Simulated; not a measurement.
# Na6Hf4Cl2, PBE: a self-consistent calculation at fixed positions

Program: an electronic-structure code (development build), plane waves with its own PAW datasets. The cell is a known structure type with other elements put in, then strained and with its atoms displaced. It was generated, and needn't be a real material.

## Input

Lengths are in Å, energies in eV and positions fractional. Keys for the starting density, mixing and convergence are left out.

```yaml
crystal:
  lattice:
    - [3.983428, 0.007498, -0.054882]
    - [0.019834, 9.896657, -0.157882]
    - [-0.110038, -0.130454, 8.017624]
  atoms:
    - { symbol: Na, position: [0.512533, 0.996178, 0.567954] }
    - { symbol: Na, position: [0.993127, 0.281721, 0.345424] }
    - { symbol: Na, position: [0.994097, 0.717323, 0.302123] }
    - { symbol: Na, position: [0.483975, 0.996165, 0.072794] }
    - { symbol: Na, position: [0.989084, 0.727907, 0.83564] }
    - { symbol: Na, position: [0.988549, 0.281649, 0.801579] }
    - { symbol: Hf, position: [0.518359, 0.703241, 0.575094] }
    - { symbol: Hf, position: [0.486505, 0.297572, 0.068941] }
    - { symbol: Hf, position: [0.999132, 0.00422, 0.322826] }
    - { symbol: Hf, position: [0.011773, 0.003802, 0.822483] }
    - { symbol: Cl, position: [0.496758, 0.729135, 0.067555] }
    - { symbol: Cl, position: [0.503948, 0.268413, 0.573375] }
kpoints:
  mp_grid: { grid: [5, 2, 3], shift: [0.5, 0.5, 0.0] }
magnetization:
  spin_polarized: false
scf:
  occupations: { method: fermi_dirac }
  lower_state_search: "off"
hamiltonian:
  pseudopotentials: { kind: paw }
  xc: pbe
basis:
  ecutwfc: 420
```

## Result

- Free energy: -73949.8618 eV per cell, -6162.4885 eV per atom (its zero depends on the PAW datasets)
- Energy extrapolated to zero smearing: -73949.6257 eV per cell
- Valence electrons: 172
- k-points at the start of the run: 15
- Spin: not polarised

Electrons near each atom are the smooth valence density's integral over a sphere (radii in Å: Na 1.40, Hf 1.40, Cl 1.28). The spheres may overlap, only waves up to 11 Å⁻¹ are summed, and the values aren't ionic charges.

| Atom | Electrons |
|---|---|
| Na 1 | 8.68 |
| Na 2 | 8.48 |
| Na 3 | 8.45 |
| Na 4 | 8.67 |
| Na 5 | 8.51 |
| Na 6 | 8.50 |
| Hf 7 | 23.70 |
| Hf 8 | 23.68 |
| Hf 9 | 23.79 |
| Hf 10 | 23.79 |
| Cl 11 | 6.21 |
| Cl 12 | 6.22 |

Long-wave Fourier components of the smooth valence density, as its integral over the cell times exp(-iG·r), in electrons:

| h k l | d, Å | Re | Im |
|---|---|---|---|
| 0 1 0 | 9.893 | 44.6 | -0.73 |
| 0 0 1 | 8.012 | -0.10 | 1.13 |
| 0 1 -1 | 6.327 | 12.7 | -25.8 |
| 0 1 1 | 6.131 | -12.9 | -25.6 |
| 0 2 0 | 4.946 | -16.7 | -0.64 |
| 0 2 -1 | 4.271 | -7.55 | 19.0 |
| 0 2 1 | 4.150 | 7.15 | 15.8 |
| 0 0 2 | 4.006 | -2.16 | 3.58 |
| 1 0 0 | 3.982 | 5.49 | 0.72 |
| 0 1 -2 | 3.755 | -21.3 | -26.5 |
| 1 1 0 | 3.698 | 28.0 | -3.15 |
| 1 -1 0 | 3.690 | 34.9 | -0.70 |
| 0 1 2 | 3.672 | -17.0 | 24.6 |
| 1 0 -1 | 3.606 | 0.54 | -4.88 |

This state isn't known to be the ground state.
